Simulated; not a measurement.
# NbCl6Rb2, r2SCAN: a self-consistent calculation at fixed positions

Program: an electronic-structure code (development build), plane waves with its own PAW datasets. The cell is a known structure type with other elements put in, at an estimated volume. It was generated, and needn't be a real material.

## Input

Lengths are in Å, energies in eV and positions fractional. Keys for the starting density, mixing and convergence are left out.

```yaml
crystal:
  lattice:
    - [3.5576848, 6.16208726, 0.0]
    - [-3.5576848, 6.16208726, 0.0]
    - [0.0, 0.0, 5.62652167]
  atoms:
    - { symbol: Nb, position: [0.0, 0.0, 0.0] }
    - { symbol: Cl, position: [0.156, 0.688, 0.202] }
    - { symbol: Cl, position: [0.156, 0.156, 0.202] }
    - { symbol: Cl, position: [0.688, 0.156, 0.202] }
    - { symbol: Cl, position: [0.844, 0.312, 0.798] }
    - { symbol: Cl, position: [0.312, 0.844, 0.798] }
    - { symbol: Cl, position: [0.844, 0.844, 0.798] }
    - { symbol: Rb, position: [0.33333, 0.33334, 0.669] }
    - { symbol: Rb, position: [0.66667, 0.66666, 0.331] }
kpoints:
  mp_grid: { grid: [3, 3, 3], shift: [0.0, 0.0, 0.5] }
magnetization:
  spin_polarized: false
scf:
  occupations: { method: fermi_dirac }
  lower_state_search: "off"
hamiltonian:
  pseudopotentials: { kind: paw }
  xc: r2scan
basis:
  ecutwfc: 500
```

## Result

- Free energy: -17635.5294 eV per cell, -1959.5033 eV per atom (its zero depends on the PAW datasets)
- Energy extrapolated to zero smearing: -17635.4290 eV per cell
- Valence electrons: 73
- k-points at the start of the run: 7
- Spin: not polarised

Electrons near each atom are the smooth valence density's integral over a sphere (radii in Å: Nb 1.40, Cl 1.28, Rb 1.40). The spheres may overlap, only waves up to 11 Å⁻¹ are summed, and the values aren't ionic charges.

| Atom | Electrons |
|---|---|
| Nb 1 | 12.09 |
| Cl 2 | 6.39 |
| Cl 3 | 6.39 |
| Cl 4 | 6.39 |
| Cl 5 | 6.39 |
| Cl 6 | 6.39 |
| Cl 7 | 6.39 |
| Rb 8 | 7.44 |
| Rb 9 | 7.44 |

Long-wave Fourier components of the smooth valence density, as the integral over the cell of the density times exp(-iG·r), in electrons:

| h k l | d, Å | Re | Im |
|---|---|---|---|
| 0 1 0 | 6.162 | 12.5 | 0.00 |
| 1 0 0 | 6.162 | 12.5 | 0.00 |
| 1 1 0 | 6.162 | 12.5 | 0.00 |
| 0 0 1 | 5.627 | 14.1 | 0.00 |
| 0 1 1 | 4.155 | 15.4 | 0.00 |
| 0 1 -1 | 4.155 | 12.0 | 0.00 |
| 1 0 1 | 4.155 | 15.4 | 0.00 |
| 1 0 -1 | 4.155 | 12.0 | 0.00 |
| 1 1 1 | 4.155 | 12.0 | 0.00 |
| 1 1 -1 | 4.155 | 15.4 | 0.00 |
| 1 2 0 | 3.558 | 9.55 | 0.00 |
| 1 -1 0 | 3.558 | 9.55 | 0.00 |
| 2 1 0 | 3.558 | 9.55 | 0.00 |
| 0 2 0 | 3.081 | -8.23 | 0.00 |

This state isn't known to be the ground state.
